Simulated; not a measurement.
# Sn2Co4, PBE: a self-consistent calculation at fixed positions

Program: an electronic-structure code (development build), plane waves with its own PAW datasets. The cell is strained, with displaced atoms. It was generated, and needn't be a real material.

## Input

Lengths are in Å, energies in eV and positions fractional. Keys for the starting density, mixing and convergence are left out.

```yaml
crystal:
  lattice:
    - [4.086105, -0.004976, 0.000749]
    - [-2.047361, 3.53801, -0.012028]
    - [0.000945, -0.016963, 5.157416]
  atoms:
    - { symbol: Sn, position: [0.300986, 0.646047, 0.258499] }
    - { symbol: Sn, position: [0.722253, 0.3891, 0.819745] }
    - { symbol: Co, position: [0.351246, 0.727153, 0.725242] }
    - { symbol: Co, position: [0.716884, 0.339834, 0.217952] }
    - { symbol: Co, position: [0.971516, 0.074592, 0.988302] }
    - { symbol: Co, position: [0.982907, 0.035936, 0.514182] }
kpoints:
  mp_grid: { grid: [5, 5, 4], shift: [0.5, 0.0, 0.5] }
magnetization:
  spin_polarized: false
scf:
  occupations: { method: fermi_dirac }
  lower_state_search: "off"
hamiltonian:
  pseudopotentials: { kind: paw }
  xc: pbe
basis:
  ecutwfc: 420
```

## Result

- Free energy: -32547.4192 eV per cell, -5424.5699 eV per atom (its zero depends on the PAW datasets)
- Energy extrapolated to zero smearing: -32547.2832 eV per cell
- Valence electrons: 96
- k-points at the start of the run: 50
- Spin: not polarised

Electrons near each atom are the smooth valence density's integral over a sphere (radii in Å: Sn 1.40, Co 1.39). The spheres may overlap, only waves up to 11 Å⁻¹ are summed, and the values aren't ionic charges.

| Atom | Electrons |
|---|---|
| Sn 1 | 13.05 |
| Sn 2 | 13.33 |
| Co 3 | 17.28 |
| Co 4 | 17.96 |
| Co 5 | 17.43 |
| Co 6 | 16.86 |

Long-wave Fourier components of the smooth valence density, as its integral over the cell times exp(-iG·r), in electrons:

| h k l | d, Å | Re | Im |
|---|---|---|---|
| 0 0 1 | 5.157 | 4.93 | 1.54 |
| 1 -1 0 | 3.542 | -5.67 | 12.4 |
| 0 1 0 | 3.535 | 3.41 | -5.88 |
| 1 0 0 | 3.534 | 11.6 | 6.66 |
| 0 1 -1 | 2.925 | 6.54 | -15.5 |
| 1 -1 1 | 2.924 | -9.02 | -0.27 |
| 1 0 -1 | 2.919 | -6.90 | 10.3 |
| 1 -1 -1 | 2.915 | 1.60 | -5.64 |
| 1 0 1 | 2.911 | 7.10 | 7.11 |
| 0 1 1 | 2.907 | -15.4 | -3.43 |
| 0 0 2 | 2.579 | -10.5 | -2.33 |
| 0 1 -2 | 2.090 | 28.4 | -8.94 |
| 1 -1 2 | 2.088 | 37.4 | 9.42 |
| 1 0 -2 | 2.086 | 31.4 | 1.83 |

This state isn't known to be the ground state.
